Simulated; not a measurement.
# Pb5S5, PBE: a self-consistent calculation at fixed positions

Program: an electronic-structure code (development build), plane waves with its own PAW datasets. The cell is a slab in vacuum. It was generated, and needn't be a real material.

## Input

Lengths are in Å, energies in eV and positions fractional. Keys for the starting density, mixing and convergence are left out.

```yaml
crystal:
  lattice:
    - [4.231352, 0.0, 0.0]
    - [2.110119, -3.667403, 0.0]
    - [0.0, 0.0, 32.77763754]
  atoms:
    - { symbol: Pb, position: [0.204894, 0.254628, 0.32090638] }
    - { symbol: Pb, position: [0.554471, 0.591891, 0.42153059] }
    - { symbol: Pb, position: [0.907526, 0.890984, 0.52519822] }
    - { symbol: Pb, position: [0.206439, 0.275566, 0.63498763] }
    - { symbol: Pb, position: [0.506766, 0.579544, 0.74067686] }
    - { symbol: S, position: [0.551983, 0.608192, 0.25932314] }
    - { symbol: S, position: [0.870416, 0.939017, 0.36424202] }
    - { symbol: S, position: [0.256091, 0.206634, 0.47503881] }
    - { symbol: S, position: [0.569826, 0.548473, 0.58181823] }
    - { symbol: S, position: [0.860358, 0.849592, 0.69357758] }
kpoints:
  mp_grid: { grid: [5, 5, 1], shift: [0.5, 0.5, 0.0] }
magnetization:
  spin_polarized: false
scf:
  occupations: { method: fermi_dirac }
  lower_state_search: "off"
hamiltonian:
  pseudopotentials: { kind: paw }
  xc: pbe
efield:
  axis: 3
  dipole_correction: true
  amplitude: -0.166
basis:
  ecutwfc: 420
```

## Result

- Free energy: -64044.5488 eV per cell, -6404.4549 eV per atom (its zero depends on the PAW datasets)
- Energy extrapolated to zero smearing: -64044.4230 eV per cell
- Valence electrons: 100
- k-points at the start of the run: 13
- Spin: not polarised

Electrons near each atom are the smooth valence density's integral over a sphere (radii in Å: Pb 1.40, S 1.32). The spheres may overlap, only waves up to 11 Å⁻¹ are summed, and the values aren't ionic charges.

| Atom | Electrons |
|---|---|
| Pb 1 | 11.84 |
| Pb 2 | 11.83 |
| Pb 3 | 11.84 |
| Pb 4 | 11.84 |
| Pb 5 | 11.87 |
| S 6 | 4.89 |
| S 7 | 5.25 |
| S 8 | 5.24 |
| S 9 | 5.20 |
| S 10 | 5.21 |

Long-wave Fourier components of the smooth valence density, as its integral over the cell times exp(-iG·r), in electrons:

| h k l | d, Å | Re | Im |
|---|---|---|---|
| 0 0 1 | 32.778 | -59.4 | 4.54 |
| 0 0 2 | 16.389 | -5.81 | 2.00 |
| 0 0 3 | 10.926 | 18.5 | -6.77 |
| 0 0 4 | 8.194 | 5.39 | -1.06 |
| 0 0 5 | 6.556 | -10.1 | 6.98 |
| 0 0 6 | 5.463 | -2.95 | 1.33 |
| 0 0 7 | 4.683 | 2.09 | -8.13 |
| 0 0 8 | 4.097 | 6.51 | -4.03 |
| 1 0 0 | 3.668 | -6.86 | -4.50 |
| 0 1 0 | 3.667 | -9.76 | 1.02 |
| 1 1 0 | 3.663 | -0.33 | -5.84 |
| 1 0 1 | 3.645 | -3.12 | -0.87 |
| 1 0 -1 | 3.645 | 0.45 | 3.56 |
| 0 1 1 | 3.645 | -4.25 | -3.64 |

This state isn't known to be the ground state.
